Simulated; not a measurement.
# TmSn3, PBE +U: a self-consistent calculation at fixed positions

Program: an electronic-structure code (development build), plane waves with its own PAW datasets. The cell is a known structure type with other elements put in, then strained and with its atoms displaced. It was generated, and needn't be a real material.

## Input

Lengths are in Å, energies in eV and positions fractional. Keys for the starting density, mixing and convergence are left out.

```yaml
crystal:
  lattice:
    - [4.562717, -0.001462, 0.003259]
    - [-0.001462, 4.565467, -0.001606]
    - [0.003259, -0.001606, 4.568592]
  atoms:
    - { symbol: Tm, position: [0.969198, 0.971599, 0.005719] }
    - { symbol: Sn, position: [0.007789, 0.550618, 0.504618] }
    - { symbol: Sn, position: [0.472048, 0.980297, 0.507559] }
    - { symbol: Sn, position: [0.51919, 0.487056, 0.987763] }
kpoints:
  mp_grid: { grid: [4, 4, 4], shift: [0.5, 0.5, 0.5] }
magnetization:
  spin_polarized: true
scf:
  occupations: { method: methfessel_paxton, width: 0.0536 }
hamiltonian:
  pseudopotentials: { kind: paw }
  xc: pbe
  hubbard:
    projectors: all-electron-ortho-atomic
    sites: [{ species: Tm, l: f, u_eff: 7.2 }]
basis:
  ecutwfc: 420
```

## Result

- Free energy: -30984.6437 eV per cell, -7746.1609 eV per atom (its zero depends on the PAW datasets)
- Energy extrapolated to zero smearing: -30984.6439 eV per cell
- Valence electrons: 65
- k-points at the start of the run: 32
- Spin: collinear
- Total spin moment of the cell: about 1.0 μB

Electrons near each atom are the smooth valence density's integral over a sphere (radii in Å: Tm 1.40, Sn 1.40). The spheres may overlap, only waves up to 11 Å⁻¹ are summed, and the values aren't ionic charges. The spin moments are the program's own, from other spheres that don't overlap.

| Atom | Electrons | Spin moment, μB |
|---|---|---|
| Tm 1 | 21.05 | 1.02 |
| Sn 2 | 12.33 | 0.00 |
| Sn 3 | 12.33 | 0.00 |
| Sn 4 | 12.29 | 0.00 |

Eigenvalues of the Hubbard occupation matrices (spin up; spin down):

- Tm 1 4f: 0.99 0.99 0.99 0.99 0.99 1.00 1.00; 0.00 0.98 0.99 0.99 0.99 0.99 0.99

Long-wave Fourier components of the smooth valence density, as its integral over the cell times exp(-iG·r), in electrons:

| h k l | d, Å | Re | Im |
|---|---|---|---|
| 0 0 1 | 4.569 | 8.31 | 0.95 |
| 0 1 0 | 4.566 | 8.53 | 7.21 |
| 1 0 0 | 4.563 | 8.22 | 2.58 |
| 1 0 1 | 3.231 | 7.57 | 4.76 |
| 0 1 -1 | 3.231 | 7.19 | -0.46 |
| 1 -1 0 | 3.228 | 7.94 | -4.26 |
| 0 1 1 | 3.228 | 7.25 | -2.60 |
| 1 1 0 | 3.226 | 7.62 | 6.25 |
| 1 0 -1 | 3.226 | 7.33 | 7.54 |
| 1 -1 1 | 2.638 | 36.0 | 0.54 |
| 1 1 1 | 2.636 | 34.6 | 4.12 |
| 1 1 -1 | 2.635 | 34.1 | 5.04 |
| 1 -1 -1 | 2.635 | 35.6 | 1.59 |
| 0 0 2 | 2.284 | 31.5 | -0.93 |

This state isn't known to be the ground state. An open f shell has many self-consistent states, and a run often ends in a higher one.
